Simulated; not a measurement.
# Rh3C2Eu, PBE with spin-orbit coupling: a self-consistent calculation at fixed positions

Program: an electronic-structure code (development build), plane waves with its own PAW datasets. The cell is a known structure type with other elements put in, at an estimated volume. It was generated, and needn't be a real material.

## Input

Lengths are in Å, energies in eV and positions fractional. Keys for the starting density, mixing and convergence are left out.

```yaml
crystal:
  lattice:
    - [5.54034976, 0.0, 0.0]
    - [-2.77017488, 4.79808747, 0.0]
    - [0.0, 0.0, 3.17376659]
  atoms:
    - { symbol: Rh, position: [0.5, 0.0, 0.5], spin: 1, spin_axis: [-0.56238, 0.82445, 0.06337] }
    - { symbol: Rh, position: [0.5, 0.5, 0.5], spin: 1, spin_axis: [-0.56238, 0.82445, 0.06337] }
    - { symbol: Rh, position: [0.0, 0.5, 0.5], spin: 1, spin_axis: [-0.56238, 0.82445, 0.06337] }
    - { symbol: C, position: [0.3333, 0.6667, 0.0] }
    - { symbol: C, position: [0.6666, 0.3333, 0.0] }
    - { symbol: Eu, position: [0.0, 0.0, 0.0], spin: 7, spin_axis: [-0.56238, 0.82445, 0.06337] }
kpoints:
  mp_grid: { grid: [4, 4, 6], shift: [0.0, 0.0, 0.5] }
magnetization:
  noncollinear: true
  spin_orbit: true
scf:
  occupations: { method: cold, width: 0.0659 }
hamiltonian:
  pseudopotentials: { kind: paw_fr }
  xc: pbe
basis:
  ecutwfc: 420
```

## Result

- Free energy: -28491.1268 eV per cell, -4748.5211 eV per atom (its zero depends on the PAW datasets)
- Energy extrapolated to zero smearing: -28491.1297 eV per cell
- Valence electrons: 76
- k-points at the start of the run: 96
- Spin: spinor wavefunctions
- Total spin moment of the cell: about (0.0, 0.0, -6.5) μB

Electrons near each atom are the smooth valence density's integral over a sphere (radii in Å: Rh 1.40, C 1.06, Eu 1.40). The spheres may overlap, only waves up to 11 Å⁻¹ are summed, and the values aren't ionic charges. The spin moments are the program's own, under a smooth weight round each atom that overlaps its neighbours', so an atom can show some of a neighbour's spin and they needn't add up to the total.

| Atom | Electrons | Spin moment (x, y, z), μB |
|---|---|---|
| Rh 1 | 16.39 | 0.00, 0.00, 0.06 |
| Rh 2 | 16.39 | 0.00, 0.00, 0.06 |
| Rh 3 | 16.39 | 0.00, 0.00, 0.06 |
| C 4 | 3.59 | 0.00, 0.00, 0.04 |
| C 5 | 3.59 | 0.00, 0.00, 0.04 |
| Eu 6 | 14.85 | 0.00, 0.00, -6.27 |

Long-wave Fourier components of the smooth valence density, as its integral over the cell times exp(-iG·r), in electrons:

| h k l | d, Å | Re | Im |
|---|---|---|---|
| 0 1 0 | 4.798 | -4.02 | 0.00 |
| 1 0 0 | 4.798 | -4.02 | 0.00 |
| 1 -1 0 | 4.798 | -4.02 | 0.00 |
| 0 0 1 | 3.174 | -18.5 | 0.00 |
| 1 1 0 | 2.770 | 2.98 | 0.00 |
| 1 -2 0 | 2.770 | 2.98 | 0.00 |
| 2 -1 0 | 2.770 | 2.98 | 0.00 |
| 0 1 1 | 2.647 | 16.1 | 0.00 |
| 0 1 -1 | 2.647 | 16.1 | 0.00 |
| 1 0 1 | 2.647 | 16.1 | 0.00 |
| 1 0 -1 | 2.647 | 16.1 | 0.00 |
| 1 -1 1 | 2.647 | 16.1 | 0.00 |
| 1 -1 -1 | 2.647 | 16.1 | 0.00 |
| 0 2 0 | 2.399 | 31.6 | 0.00 |

This state isn't known to be the ground state.
